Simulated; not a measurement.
# AlW2O8, r2SCAN: a self-consistent calculation at fixed positions

Program: an electronic-structure code (development build), plane waves with its own PAW datasets. The cell is a crystal's, with a point defect. It was generated, and needn't be a real material.

## Input

Lengths are in Å, energies in eV and positions fractional. Keys for the starting density, mixing and convergence are left out.

```yaml
crystal:
  lattice:
    - [4.436971, 2.807964, 0.003539]
    - [4.460949, -2.846081, 0.032601]
    - [0.159946, 0.022351, -4.527524]
  atoms:
    - { symbol: Al, position: [0.285598, 0.233982, 0.521015] }
    - { symbol: W, position: [0.770937, 0.236881, 0.991381] }
    - { symbol: W, position: [0.246998, 0.765657, 0.987987] }
    - { symbol: O, position: [0.381682, 0.903208, 0.710146] }
    - { symbol: O, position: [0.08978, 0.604603, 0.294678] }
    - { symbol: O, position: [0.609338, 0.087042, 0.325277] }
    - { symbol: O, position: [0.90698, 0.394705, 0.685429] }
    - { symbol: O, position: [0.101207, 0.122391, 0.230058] }
    - { symbol: O, position: [0.887251, 0.883023, 0.777454] }
    - { symbol: O, position: [0.407491, 0.406891, 0.808774] }
    - { symbol: O, position: [0.588723, 0.600957, 0.207025] }
kpoints:
  mp_grid: { grid: [4, 4, 4], shift: [0.0, 0.0, 0.0] }
magnetization:
  spin_polarized: false
scf:
  occupations: { method: cold, width: 0.0416 }
  lower_state_search: "off"
hamiltonian:
  pseudopotentials: { kind: paw }
  xc: r2scan
basis:
  ecutwfc: 500
```

## Result

- Free energy: -25883.1090 eV per cell, -2353.0099 eV per atom (its zero depends on the PAW datasets)
- Energy extrapolated to zero smearing: -25883.1085 eV per cell
- Valence electrons: 79
- k-points at the start of the run: 36
- Spin: not polarised

Electrons near each atom are the smooth valence density's integral over a sphere (radii in Å: Al 1.40, W 1.40, O 0.95). The spheres may overlap, only waves up to 11 Å⁻¹ are summed, and the values aren't ionic charges.

| Atom | Electrons |
|---|---|
| Al 1 | 4.03 |
| W 2 | 13.26 |
| W 3 | 13.79 |
| O 4 | 5.94 |
| O 5 | 5.62 |
| O 6 | 5.72 |
| O 7 | 5.73 |
| O 8 | 5.84 |
| O 9 | 5.67 |
| O 10 | 5.94 |
| O 11 | 5.70 |

Long-wave Fourier components of the smooth valence density, as its integral over the cell times exp(-iG·r), in electrons:

| h k l | d, Å | Re | Im |
|---|---|---|---|
| 0 1 0 | 4.790 | 1.53 | -1.02 |
| 1 0 0 | 4.752 | 1.49 | -1.28 |
| 0 0 1 | 4.528 | 16.0 | 1.39 |
| 1 1 0 | 4.447 | 17.4 | -1.33 |
| 1 0 1 | 3.320 | 0.07 | -0.82 |
| 0 1 1 | 3.304 | -1.06 | 1.81 |
| 0 1 -1 | 3.277 | 0.32 | 0.83 |
| 1 0 -1 | 3.237 | -0.44 | -0.27 |
| 1 1 1 | 3.224 | 18.6 | 0.60 |
| 1 1 -1 | 3.124 | 18.7 | -2.11 |
| 1 -1 0 | 2.827 | -12.7 | 1.25 |
| 1 2 0 | 2.635 | -1.71 | 0.14 |
| 2 1 0 | 2.616 | -3.28 | -0.53 |
| 1 -1 1 | 2.409 | -0.79 | -0.36 |

This state isn't known to be the ground state.
